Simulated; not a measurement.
# Co4Pr4Al2, r2SCAN: a self-consistent calculation at fixed positions

Program: an electronic-structure code (development build), plane waves with its own PAW datasets. The cell matches entry 8104102 of the Crystallography Open Database, at 1.028 times its volume per atom.

## Input

Lengths are in Å, energies in eV and positions fractional. Keys for the starting density, mixing and convergence are left out.

```yaml
crystal:
  lattice:
    - [4.842391, 2.830742, 0.0]
    - [4.842391, -2.830742, 0.0]
    - [1.879796, 0.0, -7.60161]
  atoms:
    - { symbol: Co, position: [0.28106, 0.99858, 0.99405] }
    - { symbol: Co, position: [0.00142, 0.71894, 0.50595] }
    - { symbol: Co, position: [0.71894, 0.00142, 0.00595] }
    - { symbol: Co, position: [0.99858, 0.28106, 0.49405] }
    - { symbol: Pr, position: [0.50019, 0.20831, 0.64571] }
    - { symbol: Pr, position: [0.79169, 0.49981, 0.85429] }
    - { symbol: Pr, position: [0.49981, 0.79169, 0.35429] }
    - { symbol: Pr, position: [0.20831, 0.50019, 0.14571] }
    - { symbol: Al, position: [0.1252, 0.8748, 0.75] }
    - { symbol: Al, position: [0.8748, 0.1252, 0.25] }
kpoints:
  mp_grid: { grid: [4, 4, 3], shift: [0.0, 0.0, 0.0] }
magnetization:
  spin_polarized: false
scf:
  occupations: { method: fermi_dirac }
  lower_state_search: standard
hamiltonian:
  pseudopotentials: { kind: paw }
  xc: r2scan
basis:
  ecutwfc: 500
```

## Result

- Free energy: -49398.1902 eV per cell, -4939.8190 eV per atom (its zero depends on the PAW datasets)
- Energy extrapolated to zero smearing: -49397.5344 eV per cell
- Valence electrons: 126
- k-points at the start of the run: 17
- Spin: not polarised

Electrons near each atom are the smooth valence density's integral over a sphere (radii in Å: Co 1.39, Pr 1.40, Al 1.40). The spheres may overlap, only waves up to 11 Å⁻¹ are summed, and the values aren't ionic charges.

| Atom | Electrons |
|---|---|
| Co 1 | 16.62 |
| Co 2 | 16.62 |
| Co 3 | 16.62 |
| Co 4 | 16.62 |
| Pr 5 | 10.42 |
| Pr 6 | 10.42 |
| Pr 7 | 10.42 |
| Pr 8 | 10.42 |
| Al 9 | 2.12 |
| Al 10 | 2.12 |

Long-wave Fourier components of the smooth valence density, as its integral over the cell times exp(-iG·r), in electrons:

| h k l | d, Å | Re | Im |
|---|---|---|---|
| 0 1 0 | 4.850 | 13.3 | 0.00 |
| 1 0 0 | 4.850 | 13.3 | 0.00 |
| 1 1 0 | 4.701 | -17.0 | 0.00 |
| 0 1 1 | 4.340 | 31.9 | 0.00 |
| 1 0 1 | 4.340 | -31.9 | 0.00 |
| 0 1 -1 | 3.877 | 13.3 | 0.00 |
| 1 0 -1 | 3.877 | -13.3 | 0.00 |
| 0 0 2 | 3.801 | 46.1 | 0.00 |
| 1 1 2 | 3.379 | 18.4 | 0.00 |
| 0 1 2 | 3.189 | 12.9 | 0.00 |
| 1 0 2 | 3.189 | 12.9 | 0.00 |
| 1 -1 0 | 2.831 | -15.2 | 0.00 |
| 0 1 -2 | 2.826 | 28.8 | 0.00 |
| 1 0 -2 | 2.826 | 28.8 | 0.00 |

This state isn't known to be the ground state.
